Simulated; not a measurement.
# O6WSr2Ru, r2SCAN: a self-consistent calculation at fixed positions

Program: an electronic-structure code (development build), plane waves with its own PAW datasets. The cell is a known structure type with other elements put in, then strained and with its atoms displaced. It was generated, and needn't be a real material.

## Input

Lengths are in Å, energies in eV and positions fractional. Keys for the starting density, mixing and convergence are left out.

```yaml
crystal:
  lattice:
    - [0.055122, 4.007989, 4.090874]
    - [3.905456, 0.02576, 4.120235]
    - [3.978997, 4.110892, -0.047781]
  atoms:
    - { symbol: O, position: [0.731133, 0.233271, 0.284529] }
    - { symbol: O, position: [0.297125, 0.699367, 0.267346] }
    - { symbol: O, position: [0.274813, 0.728385, 0.748044] }
    - { symbol: O, position: [0.763088, 0.198535, 0.760999] }
    - { symbol: O, position: [0.256082, 0.234946, 0.754006] }
    - { symbol: O, position: [0.751024, 0.715583, 0.29591] }
    - { symbol: W, position: [0.041365, 0.960571, 0.995607] }
    - { symbol: Sr, position: [0.247065, 0.241261, 0.252323] }
    - { symbol: Sr, position: [0.736494, 0.769196, 0.756417] }
    - { symbol: Ru, position: [0.554626, 0.487229, 0.490032] }
kpoints:
  mp_grid: { grid: [4, 4, 4], shift: [0.5, 0.5, 0.5] }
magnetization:
  spin_polarized: false
scf:
  occupations: { method: fermi_dirac, width: 0.0945 }
  lower_state_search: "off"
hamiltonian:
  pseudopotentials: { kind: paw }
  xc: r2scan
basis:
  ecutwfc: 500
```

## Result

- Free energy: -26815.3477 eV per cell, -2681.5348 eV per atom (its zero depends on the PAW datasets)
- Energy extrapolated to zero smearing: -26815.3076 eV per cell
- Valence electrons: 86
- k-points at the start of the run: 32
- Spin: not polarised

Electrons near each atom are the smooth valence density's integral over a sphere (radii in Å: O 0.95, W 1.40, Sr 1.40, Ru 1.40). The spheres may overlap, only waves up to 11 Å⁻¹ are summed, and the values aren't ionic charges.

| Atom | Electrons |
|---|---|
| O 1 | 5.78 |
| O 2 | 5.73 |
| O 3 | 5.82 |
| O 4 | 5.76 |
| O 5 | 5.69 |
| O 6 | 5.84 |
| W 7 | 12.62 |
| Sr 8 | 7.99 |
| Sr 9 | 8.02 |
| Ru 10 | 16.43 |

Long-wave Fourier components of the smooth valence density, as its integral over the cell times exp(-iG·r), in electrons:

| h k l | d, Å | Re | Im |
|---|---|---|---|
| 0 0 1 | 4.737 | -5.03 | -0.14 |
| 1 1 1 | 4.665 | -3.76 | 2.50 |
| 0 1 0 | 4.620 | -2.22 | 1.26 |
| 1 0 0 | 4.577 | -5.21 | 1.85 |
| 1 1 0 | 4.129 | 18.7 | -2.40 |
| 1 0 1 | 4.044 | 18.5 | -5.99 |
| 0 1 1 | 3.913 | 18.3 | 7.04 |
| 0 1 -1 | 2.917 | 17.1 | -2.69 |
| 2 1 1 | 2.862 | 14.5 | -4.56 |
| 1 1 2 | 2.859 | 15.7 | -1.51 |
| 1 0 -1 | 2.846 | 15.1 | -7.61 |
| 1 2 1 | 2.834 | 14.8 | 1.16 |
| 1 -1 0 | 2.768 | 14.6 | -2.29 |
| 1 1 -1 | 2.496 | -1.05 | 2.57 |

This state isn't known to be the ground state.
